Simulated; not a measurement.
# Rb2Ag2Te2, PBEsol: a self-consistent calculation at fixed positions

Program: an electronic-structure code (development build), plane waves with its own PAW datasets. The cell is a known structure type with other elements put in, at an estimated volume. It was generated, and needn't be a real material.

## Input

Lengths are in Å, energies in eV and positions fractional. Keys for the starting density, mixing and convergence are left out.

```yaml
crystal:
  lattice:
    - [6.235307, 0.0, 0.0]
    - [0.0, 5.347847, 0.0]
    - [0.0, 0.0, 7.200068]
  atoms:
    - { symbol: Rb, position: [0.25, 0.5, 0.7107] }
    - { symbol: Rb, position: [0.75, 0.5, 0.2893] }
    - { symbol: Ag, position: [0.0, 0.0, 0.0] }
    - { symbol: Ag, position: [0.5, 0.0, 0.0] }
    - { symbol: Te, position: [0.25, 0.0, 0.2907] }
    - { symbol: Te, position: [0.75, 0.0, 0.7093] }
kpoints:
  mp_grid: { grid: [3, 4, 3], shift: [0.0, 0.5, 0.5] }
magnetization:
  spin_polarized: false
scf:
  occupations: { method: fermi_dirac }
  lower_state_search: "off"
hamiltonian:
  pseudopotentials: { kind: paw }
  xc: pbesol
basis:
  ecutwfc: 420
```

## Result

- Free energy: -35284.5776 eV per cell, -5880.7629 eV per atom (its zero depends on the PAW datasets)
- Energy extrapolated to zero smearing: -35284.5775 eV per cell
- Valence electrons: 88
- k-points at the start of the run: 8
- Spin: not polarised

Electrons near each atom are the smooth valence density's integral over a sphere (radii in Å: Rb 1.40, Ag 1.40, Te 1.40). The spheres may overlap, only waves up to 11 Å⁻¹ are summed, and the values aren't ionic charges.

| Atom | Electrons |
|---|---|
| Rb 1 | 7.43 |
| Rb 2 | 7.43 |
| Ag 3 | 18.10 |
| Ag 4 | 18.10 |
| Te 5 | 14.16 |
| Te 6 | 14.16 |

Long-wave Fourier components of the smooth valence density, as the integral over the cell of the density times exp(-iG·r), in electrons:

| h k l | d, Å | Re | Im |
|---|---|---|---|
| 0 0 1 | 7.200 | 24.1 | 0.00 |
| 0 1 0 | 5.348 | 46.3 | 0.00 |
| 1 0 1 | 4.713 | -12.5 | 0.00 |
| 1 0 -1 | 4.713 | 12.5 | 0.00 |
| 0 1 1 | 4.293 | 27.5 | 0.00 |
| 0 1 -1 | 4.293 | 27.5 | 0.00 |
| 0 0 2 | 3.600 | 0.22 | 0.00 |
| 1 1 1 | 3.536 | -30.3 | 0.00 |
| 1 1 -1 | 3.536 | 30.3 | 0.00 |
| 1 -1 1 | 3.536 | -30.3 | 0.00 |
| 1 -1 -1 | 3.536 | 30.3 | 0.00 |
| 1 0 2 | 3.118 | 5.37 | 0.00 |
| 1 0 -2 | 3.118 | -5.37 | 0.00 |
| 2 0 0 | 3.118 | -2.26 | 0.00 |

This state isn't known to be the ground state.
